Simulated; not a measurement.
# HgFe3N, r2SCAN: a self-consistent calculation at fixed positions

Program: an electronic-structure code (development build), plane waves with its own PAW datasets. The cell is a known structure type with other elements put in, then strained and with its atoms displaced. It was generated, and needn't be a real material.

## Input

Lengths are in Å, energies in eV and positions fractional. Keys for the starting density, mixing and convergence are left out.

```yaml
crystal:
  lattice:
    - [4.033791, -0.167468, -0.066066]
    - [-0.167468, 4.0676, -0.013208]
    - [-0.066066, -0.013208, 3.976209]
  atoms:
    - { symbol: Hg, position: [0.990628, 0.98649, 0.002245] }
    - { symbol: Fe, position: [0.99146, 0.499298, 0.491973] }
    - { symbol: Fe, position: [0.495198, 0.002881, 0.496437] }
    - { symbol: Fe, position: [0.495833, 0.500094, 0.005575] }
    - { symbol: "N", position: [0.5048, 0.496186, 0.502148] }
kpoints:
  mp_grid: { grid: [5, 5, 5], shift: [0.5, 0.5, 0.5] }
magnetization:
  spin_polarized: false
scf:
  occupations: { method: fermi_dirac }
  lower_state_search: "off"
hamiltonian:
  pseudopotentials: { kind: paw }
  xc: r2scan
basis:
  ecutwfc: 500
```

## Result

- Free energy: -27666.4378 eV per cell, -5533.2876 eV per atom (its zero depends on the PAW datasets)
- Energy extrapolated to zero smearing: -27666.2692 eV per cell
- Valence electrons: 73
- k-points at the start of the run: 63
- Spin: not polarised

Electrons near each atom are the smooth valence density's integral over a sphere (radii in Å: Hg 1.40, Fe 1.40, N 1.02). The spheres may overlap, only waves up to 11 Å⁻¹ are summed, and the values aren't ionic charges.

| Atom | Electrons |
|---|---|
| Hg 1 | 18.73 |
| Fe 2 | 15.77 |
| Fe 3 | 15.73 |
| Fe 4 | 15.83 |
| N 5 | 4.97 |

Long-wave Fourier components of the smooth valence density, as its integral over the cell times exp(-iG·r), in electrons:

| h k l | d, Å | Re | Im |
|---|---|---|---|
| 0 1 0 | 4.057 | -1.87 | 0.91 |
| 1 0 0 | 4.022 | -1.86 | 0.99 |
| 0 0 1 | 3.974 | -1.82 | -1.58 |
| 1 -1 0 | 2.982 | 4.31 | -1.33 |
| 1 0 -1 | 2.875 | 4.04 | 0.18 |
| 0 1 -1 | 2.851 | 3.94 | 0.86 |
| 0 1 1 | 2.827 | 3.90 | 1.84 |
| 1 0 1 | 2.781 | 3.86 | -0.09 |
| 1 1 0 | 2.745 | 3.63 | 1.15 |
| 1 -1 -1 | 2.407 | 36.9 | 0.86 |
| 1 -1 1 | 2.365 | 36.3 | 1.38 |
| 1 1 -1 | 2.289 | 35.2 | 2.01 |
| 1 1 1 | 2.229 | 34.3 | 2.46 |
| 0 2 0 | 2.029 | 35.5 | 1.19 |

This state isn't known to be the ground state.
